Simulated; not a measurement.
# Y2Pt4, a composed functional: a self-consistent calculation at fixed positions

Program: an electronic-structure code (development build), plane waves with its own PAW datasets. The cell is strained, with displaced atoms. It was generated, and needn't be a real material.

## Input

Lengths are in Å, energies in eV and positions fractional. Keys for the starting density, mixing and convergence are left out.

```yaml
crystal:
  lattice:
    - [0.14115, 3.588776, 3.769395]
    - [3.906522, -0.017324, 3.927868]
    - [3.831448, 3.672176, 0.05775]
  atoms:
    - { symbol: "Y", position: [0.990524, 0.993497, 0.004069] }
    - { symbol: "Y", position: [0.229221, 0.257493, 0.253441] }
    - { symbol: Pt, position: [0.612744, 0.621899, 0.633879] }
    - { symbol: Pt, position: [0.123602, 0.628366, 0.630436] }
    - { symbol: Pt, position: [0.605635, 0.641879, 0.116325] }
    - { symbol: Pt, position: [0.609242, 0.134706, 0.629601] }
kpoints:
  mp_grid: { grid: [4, 4, 4], shift: [0.5, 0.5, 0.0] }
magnetization:
  spin_polarized: false
scf:
  occupations: { method: fermi_dirac }
  lower_state_search: "off"
hamiltonian:
  pseudopotentials: { kind: paw }
  xc:
    exchange: { pbe: { weight: 1.0, kappa: 1.239, mu: 0.1576 } }
    correlation: lyp
basis:
  ecutwfc: 420
```

## Result

- Free energy: -57289.7721 eV per cell, -9548.2953 eV per atom (its zero depends on the PAW datasets)
- Energy extrapolated to zero smearing: -57289.7139 eV per cell
- Valence electrons: 94
- k-points at the start of the run: 32
- Spin: not polarised

Electrons near each atom are the smooth valence density's integral over a sphere (radii in Å: Y 1.40, Pt 1.40). The spheres may overlap, only waves up to 11 Å⁻¹ are summed, and the values aren't ionic charges.

| Atom | Electrons |
|---|---|
| Y 1 | 9.00 |
| Y 2 | 8.99 |
| Pt 3 | 17.28 |
| Pt 4 | 17.36 |
| Pt 5 | 17.31 |
| Pt 6 | 17.27 |

Long-wave Fourier components of the smooth valence density, as its integral over the cell times exp(-iG·r), in electrons:

| h k l | d, Å | Re | Im |
|---|---|---|---|
| 0 1 0 | 4.421 | -12.4 | 13.3 |
| 1 1 1 | 4.394 | -13.0 | -11.8 |
| 0 0 1 | 4.314 | -10.9 | 13.9 |
| 1 0 0 | 4.184 | -14.0 | 9.82 |
| 1 1 0 | 3.814 | 1.12 | 0.17 |
| 0 1 1 | 3.793 | 0.67 | 0.53 |
| 1 0 1 | 3.638 | -0.72 | -0.66 |
| 1 2 1 | 2.770 | 9.39 | -0.50 |
| 0 1 -1 | 2.670 | 9.02 | 2.89 |
| 1 1 2 | 2.651 | 8.88 | -1.60 |
| 1 0 -1 | 2.616 | 8.47 | 2.42 |
| 1 -1 0 | 2.601 | 8.39 | 1.71 |
| 2 1 1 | 2.597 | 8.31 | 3.46 |
| 1 2 0 | 2.340 | 14.9 | 16.0 |

This state isn't known to be the ground state.
